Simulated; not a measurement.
# Nb2H4, PBE: a self-consistent calculation at fixed positions

Program: an electronic-structure code (development build), plane waves with its own PAW datasets. The cell is a slab in vacuum. It was generated, and needn't be a real material.

## Input

Lengths are in Å, energies in eV and positions fractional. Keys for the starting density, mixing and convergence are left out.

```yaml
crystal:
  lattice:
    - [3.175091, 0.0, 0.0]
    - [-0.040928, 3.068868, 0.0]
    - [0.0, 0.0, 14.531855]
  atoms:
    - { symbol: Nb, position: [0.606097, 0.609587, 0.115472], spin: 1.0 }
    - { symbol: Nb, position: [0.087563, 0.151507, 0.260702], spin: -1.0 }
    - { symbol: H, position: [0.574148, 0.146769, 0.036786], spin: 0.0 }
    - { symbol: H, position: [0.058486, 0.598529, 0.19524], spin: 0.0 }
    - { symbol: H, position: [0.123542, 0.596889, 0.037501], spin: 0.0 }
    - { symbol: H, position: [0.585189, 0.1312, 0.182159], spin: 0.0 }
kpoints:
  mp_grid: { grid: [6, 6, 1], shift: [0.5, 0.5, 0.0] }
magnetization:
  spin_polarized: true
scf:
  occupations: { method: fermi_dirac }
hamiltonian:
  pseudopotentials: { kind: paw }
  xc: pbe
basis:
  ecutwfc: 420
```

## Result

- Free energy: -9166.0822 eV per cell, -1527.6804 eV per atom (its zero depends on the PAW datasets)
- Energy extrapolated to zero smearing: -9166.0206 eV per cell
- Valence electrons: 30
- k-points at the start of the run: 18
- Spin: collinear, with every site's spin moment under 0.01 μB

Electrons near each atom are the smooth valence density's integral over a sphere (radii in Å: Nb 1.40, H 0.66). The spheres may overlap, only waves up to 11 Å⁻¹ are summed, and the values aren't ionic charges.

| Atom | Electrons |
|---|---|
| Nb 1 | 11.62 |
| Nb 2 | 11.46 |
| H 3 | 0.69 |
| H 4 | 0.85 |
| H 5 | 0.67 |
| H 6 | 0.82 |

Long-wave Fourier components of the smooth valence density, as its integral over the cell times exp(-iG·r), in electrons:

| h k l | d, Å | Re | Im |
|---|---|---|---|
| 0 0 1 | 14.532 | 11.2 | -23.1 |
| 0 0 2 | 7.266 | -9.63 | -12.0 |
| 0 0 3 | 4.844 | -3.99 | 1.21 |
| 0 0 4 | 3.633 | 1.02 | -3.69 |
| 1 0 0 | 3.175 | 0.39 | 0.63 |
| 1 0 1 | 3.102 | -5.24 | 0.98 |
| 1 0 -1 | 3.102 | -3.85 | 5.60 |
| 0 1 0 | 3.069 | -1.63 | -1.51 |
| 0 1 1 | 3.003 | -6.92 | 2.96 |
| 0 1 -1 | 3.003 | -1.48 | 3.41 |
| 1 0 2 | 2.909 | -1.89 | 9.41 |
| 1 0 -2 | 2.909 | -10.7 | -2.17 |
| 0 0 5 | 2.906 | -6.15 | -4.06 |
| 0 1 2 | 2.827 | 0.20 | 10.7 |

This state isn't known to be the ground state.
